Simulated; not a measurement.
# La4Sn2Zn10, a composed functional: a self-consistent calculation at fixed positions

Program: an electronic-structure code (development build), plane waves with its own PAW datasets. The cell is strained, with displaced atoms. It was generated, and needn't be a real material.

## Input

Lengths are in Å, energies in eV and positions fractional. Keys for the starting density, mixing and convergence are left out.

```yaml
crystal:
  lattice:
    - [4.599745, -0.085653, 0.019209]
    - [2.457531, -8.514685, 0.149964]
    - [-0.038555, 0.153056, -9.385422]
  atoms:
    - { symbol: La, position: [0.769625, 0.419712, 0.743979] }
    - { symbol: La, position: [0.223554, 0.595164, 0.255656] }
    - { symbol: La, position: [0.017986, 0.000231, 0.00082] }
    - { symbol: La, position: [0.957472, 0.993811, 0.483754] }
    - { symbol: Sn, position: [0.475302, 0.120764, 0.761829] }
    - { symbol: Sn, position: [0.546737, 0.890583, 0.230964] }
    - { symbol: Zn, position: [0.205799, 0.644929, 0.880142] }
    - { symbol: Zn, position: [0.837818, 0.358206, 0.406036] }
    - { symbol: Zn, position: [0.874504, 0.37321, 0.119231] }
    - { symbol: Zn, position: [0.169303, 0.614596, 0.581965] }
    - { symbol: Zn, position: [0.345009, 0.319949, 0.999863] }
    - { symbol: Zn, position: [0.644216, 0.698892, 0.49149] }
    - { symbol: Zn, position: [0.65455, 0.687916, 0.037645] }
    - { symbol: Zn, position: [0.375188, 0.312608, 0.520922] }
    - { symbol: Zn, position: [0.651986, 0.794673, 0.759343] }
    - { symbol: Zn, position: [0.428601, 0.233843, 0.25208] }
kpoints:
  mp_grid: { grid: [4, 2, 2], shift: [0.0, 0.5, 0.0] }
magnetization:
  spin_polarized: false
scf:
  occupations: { method: fermi_dirac, width: 0.0174 }
  lower_state_search: "off"
hamiltonian:
  pseudopotentials: { kind: paw }
  xc: { exchange: { rpbe: 0.67, b88: 0.33 }, correlation: pbe }
basis:
  ecutwfc: 420
```

## Result

- Free energy: -70394.6551 eV per cell, -4399.6659 eV per atom (its zero depends on the PAW datasets)
- Energy extrapolated to zero smearing: -70394.6519 eV per cell
- Valence electrons: 192
- k-points at the start of the run: 8
- Spin: not polarised

Electrons near each atom are the smooth valence density's integral over a sphere (radii in Å: La 1.40, Sn 1.40, Zn 1.40). The spheres may overlap, only waves up to 11 Å⁻¹ are summed, and the values aren't ionic charges.

| Atom | Electrons |
|---|---|
| La 1 | 8.21 |
| La 2 | 8.24 |
| La 3 | 8.17 |
| La 4 | 8.14 |
| Sn 5 | 12.32 |
| Sn 6 | 12.42 |
| Zn 7 | 11.18 |
| Zn 8 | 11.26 |
| Zn 9 | 11.27 |
| Zn 10 | 11.31 |
| Zn 11 | 11.29 |
| Zn 12 | 11.27 |
| Zn 13 | 11.33 |
| Zn 14 | 11.37 |
| Zn 15 | 11.12 |
| Zn 16 | 11.23 |

Long-wave Fourier components of the smooth valence density, as its integral over the cell times exp(-iG·r), in electrons:

| h k l | d, Å | Re | Im |
|---|---|---|---|
| 0 0 1 | 9.381 | -0.55 | -3.49 |
| 0 1 0 | 8.464 | -21.4 | 0.05 |
| 0 1 -1 | 6.389 | 15.5 | 0.59 |
| 0 1 1 | 6.185 | -7.89 | 2.74 |
| 0 0 2 | 4.691 | 7.80 | -3.75 |
| 1 1 0 | 4.479 | -23.7 | 7.93 |
| 1 0 0 | 4.396 | -25.4 | 4.34 |
| 0 2 0 | 4.232 | -28.9 | 4.92 |
| 0 1 -2 | 4.161 | -17.3 | -3.73 |
| 1 1 -1 | 4.067 | 8.83 | -5.40 |
| 0 1 2 | 4.047 | -17.7 | 5.46 |
| 1 1 1 | 4.017 | -15.7 | -5.08 |
| 1 0 1 | 3.982 | 2.46 | -4.53 |
| 1 0 -1 | 3.978 | -5.13 | -3.06 |

This state isn't known to be the ground state.
